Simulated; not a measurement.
# Mn4Sn4O12, a composed functional: a self-consistent calculation at fixed positions

Program: an electronic-structure code (development build), plane waves with its own PAW datasets. The cell is a slab in vacuum. It was generated, and needn't be a real material.

## Input

Lengths are in Å, energies in eV and positions fractional. Keys for the starting density, mixing and convergence are left out.

```yaml
crystal:
  lattice:
    - [5.379858, 0.0, 0.0]
    - [-2.595764, 5.121565, 0.0]
    - [0.0, 0.0, 20.970743]
  atoms:
    - { symbol: Mn, position: [0.344397, 0.097014, 0.00949], spin: 4.5 }
    - { symbol: Mn, position: [0.971958, 0.359796, 0.226661], spin: -4.5 }
    - { symbol: Mn, position: [0.36134, 0.12108, 0.1645], spin: 4.5 }
    - { symbol: Mn, position: [0.993142, 0.393864, 0.38271], spin: -4.5 }
    - { symbol: Sn, position: [0.066278, 0.523905, 0.055079], spin: 0.0 }
    - { symbol: Sn, position: [0.694554, 0.791532, 0.270893], spin: 0.0 }
    - { symbol: Sn, position: [0.646063, 0.697483, 0.121533], spin: 0.0 }
    - { symbol: Sn, position: [0.281858, 0.968823, 0.337141], spin: 0.0 }
    - { symbol: O, position: [0.397145, 0.869135, 0.097277], spin: 0.0 }
    - { symbol: O, position: [0.027229, 0.141052, 0.309723], spin: 0.0 }
    - { symbol: O, position: [0.926104, 0.980598, 0.181974], spin: 0.0 }
    - { symbol: O, position: [0.565736, 0.252328, 0.398867], spin: 0.0 }
    - { symbol: O, position: [0.888913, 0.781127, 0.037316], spin: 0.0 }
    - { symbol: O, position: [0.532835, 0.068413, 0.253675], spin: 0.0 }
    - { symbol: O, position: [0.309084, 0.351009, 0.080168], spin: 0.0 }
    - { symbol: O, position: [0.945631, 0.624219, 0.29652], spin: 0.0 }
    - { symbol: O, position: [0.429979, 0.521685, 0.208028], spin: 0.0 }
    - { symbol: O, position: [0.062684, 0.793806, 0.425426], spin: 0.0 }
    - { symbol: O, position: [0.803842, 0.425587, 0.1377], spin: 0.0 }
    - { symbol: O, position: [0.448536, 0.699896, 0.355546], spin: 0.0 }
kpoints:
  mp_grid: { grid: [4, 4, 1], shift: [0.5, 0.0, 0.0] }
magnetization:
  spin_polarized: true
scf:
  occupations: { method: fermi_dirac }
hamiltonian:
  pseudopotentials: { kind: paw }
  xc: { exchange: { rpw86: 0.27, slater: 0.73 }, correlation: lda }
basis:
  ecutwfc: 420
```

## Result

- Free energy: -46006.9313 eV per cell, -2300.3466 eV per atom (its zero depends on the PAW datasets)
- Energy extrapolated to zero smearing: -46006.8280 eV per cell
- Valence electrons: 188
- k-points at the start of the run: 8
- Spin: collinear
- Total spin moment of the cell: about 1.6 μB

Electrons near each atom are the smooth valence density's integral over a sphere (radii in Å: Mn 1.40, Sn 1.40, O 0.95). The spheres may overlap, only waves up to 11 Å⁻¹ are summed, and the values aren't ionic charges. The spin moments are the program's own, from other spheres that don't overlap.

| Atom | Electrons | Spin moment, μB |
|---|---|---|
| Mn 1 | 13.69 | 4.06 |
| Mn 2 | 14.02 | -3.95 |
| Mn 3 | 14.10 | 3.89 |
| Mn 4 | 13.81 | -3.61 |
| Sn 5 | 12.46 | -0.01 |
| Sn 6 | 12.56 | 0.00 |
| Sn 7 | 12.60 | 0.00 |
| Sn 8 | 12.50 | -0.01 |
| O 9 | 5.68 | 0.08 |
| O 10 | 5.66 | -0.04 |
| O 11 | 5.67 | 0.01 |
| O 12 | 5.46 | 0.18 |
| O 13 | 5.59 | 0.02 |
| O 14 | 5.66 | 0.01 |
| O 15 | 5.68 | 0.05 |
| O 16 | 5.67 | -0.07 |
| O 17 | 5.68 | 0.00 |
| O 18 | 5.34 | 0.61 |
| O 19 | 5.66 | 0.00 |
| O 20 | 5.56 | 0.04 |

Long-wave Fourier components of the smooth valence density, as its integral over the cell times exp(-iG·r), in electrons:

| h k l | d, Å | Re | Im |
|---|---|---|---|
| 0 0 1 | 20.971 | 33.3 | -130 |
| 0 0 2 | 10.485 | -23.6 | -13.5 |
| 0 0 3 | 6.990 | 22.0 | -24.9 |
| 0 0 4 | 5.243 | -11.7 | -15.7 |
| 0 1 0 | 5.122 | 1.56 | -2.45 |
| 0 1 1 | 4.975 | -0.50 | -0.62 |
| 0 1 -1 | 4.975 | 2.22 | -0.13 |
| 1 0 0 | 4.799 | 6.85 | -12.5 |
| 1 -1 0 | 4.727 | -10.7 | -14.6 |
| 1 0 1 | 4.678 | -11.4 | -12.9 |
| 1 0 -1 | 4.678 | -12.4 | -3.23 |
| 1 -1 1 | 4.611 | 12.5 | -4.33 |
| 1 -1 -1 | 4.611 | 11.1 | -15.7 |
| 0 1 2 | 4.602 | -3.23 | 7.44 |

This state isn't known to be the ground state.
